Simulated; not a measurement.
# Ba2Si4Zn2CaCu2, PBE: a self-consistent calculation at fixed positions

Program: an electronic-structure code (development build), plane waves with its own PAW datasets. The cell is a stack of two films. It was generated, and needn't be a real material.

## Input

Lengths are in Å, energies in eV and positions fractional. Keys for the starting density, mixing and convergence are left out.

```yaml
crystal:
  lattice:
    - [10.487669, -0.051589, -0.024852]
    - [0.374151, -4.13891, -0.012479]
    - [-0.013865, 0.01641, 5.868577]
  atoms:
    - { symbol: Ba, position: [0.699833, 0.70447, 0.310226] }
    - { symbol: Ba, position: [0.198693, 0.710053, 0.319529] }
    - { symbol: Si, position: [0.944926, 0.204984, 0.5254] }
    - { symbol: Si, position: [0.446168, 0.213864, 0.099876] }
    - { symbol: Zn, position: [0.444713, 0.222189, 0.515598] }
    - { symbol: Zn, position: [0.948366, 0.210689, 0.103014] }
    - { symbol: Si, position: [0.822337, 0.891422, 0.85817] }
    - { symbol: Si, position: [0.415894, 0.095091, 0.81749] }
    - { symbol: Ca, position: [0.621076, 0.491123, 0.834727] }
    - { symbol: Cu, position: [0.198177, 0.203579, 0.763276] }
    - { symbol: Cu, position: [0.035529, 0.780049, 0.91063] }
kpoints:
  mp_grid: { grid: [2, 4, 3], shift: [0.0, 0.0, 0.5] }
magnetization:
  spin_polarized: false
scf:
  occupations: { method: fermi_dirac }
  lower_state_search: "off"
hamiltonian:
  pseudopotentials: { kind: paw }
  xc: pbe
basis:
  ecutwfc: 420
```

## Result

- Free energy: -36141.6440 eV per cell, -3285.6040 eV per atom (its zero depends on the PAW datasets)
- Energy extrapolated to zero smearing: -36141.5561 eV per cell
- Valence electrons: 108
- k-points at the start of the run: 14
- Spin: not polarised

Electrons near each atom are the smooth valence density's integral over a sphere (radii in Å: Ba 1.40, Si 1.40, Zn 1.40, Ca 1.40, Cu 1.40). The spheres may overlap, only waves up to 11 Å⁻¹ are summed, and the values aren't ionic charges.

| Atom | Electrons |
|---|---|
| Ba 1 | 7.44 |
| Ba 2 | 7.37 |
| Si 3 | 2.94 |
| Si 4 | 3.90 |
| Zn 5 | 11.71 |
| Zn 6 | 11.39 |
| Si 7 | 3.31 |
| Si 8 | 4.52 |
| Ca 9 | 8.64 |
| Cu 10 | 18.31 |
| Cu 11 | 18.58 |

Long-wave Fourier components of the smooth valence density, as its integral over the cell times exp(-iG·r), in electrons:

| h k l | d, Å | Re | Im |
|---|---|---|---|
| 1 0 0 | 10.440 | 15.8 | -14.0 |
| 0 0 1 | 5.869 | 15.3 | 19.0 |
| 2 0 0 | 5.220 | 11.8 | -12.8 |
| 1 0 -1 | 5.125 | 9.71 | 0.84 |
| 1 0 1 | 5.107 | 39.4 | 7.28 |
| 0 1 0 | 4.137 | 6.45 | -12.6 |
| 1 1 0 | 3.978 | -3.40 | 3.42 |
| 2 0 -1 | 3.909 | -1.63 | -5.87 |
| 2 0 1 | 3.892 | 27.3 | -9.78 |
| 1 -1 0 | 3.727 | 21.6 | -21.2 |
| 3 0 0 | 3.480 | 2.23 | 1.35 |
| 2 1 0 | 3.403 | 18.8 | 9.96 |
| 0 1 -1 | 3.390 | -7.46 | 7.04 |
| 0 1 1 | 3.372 | 11.2 | 13.6 |

This state isn't known to be the ground state.
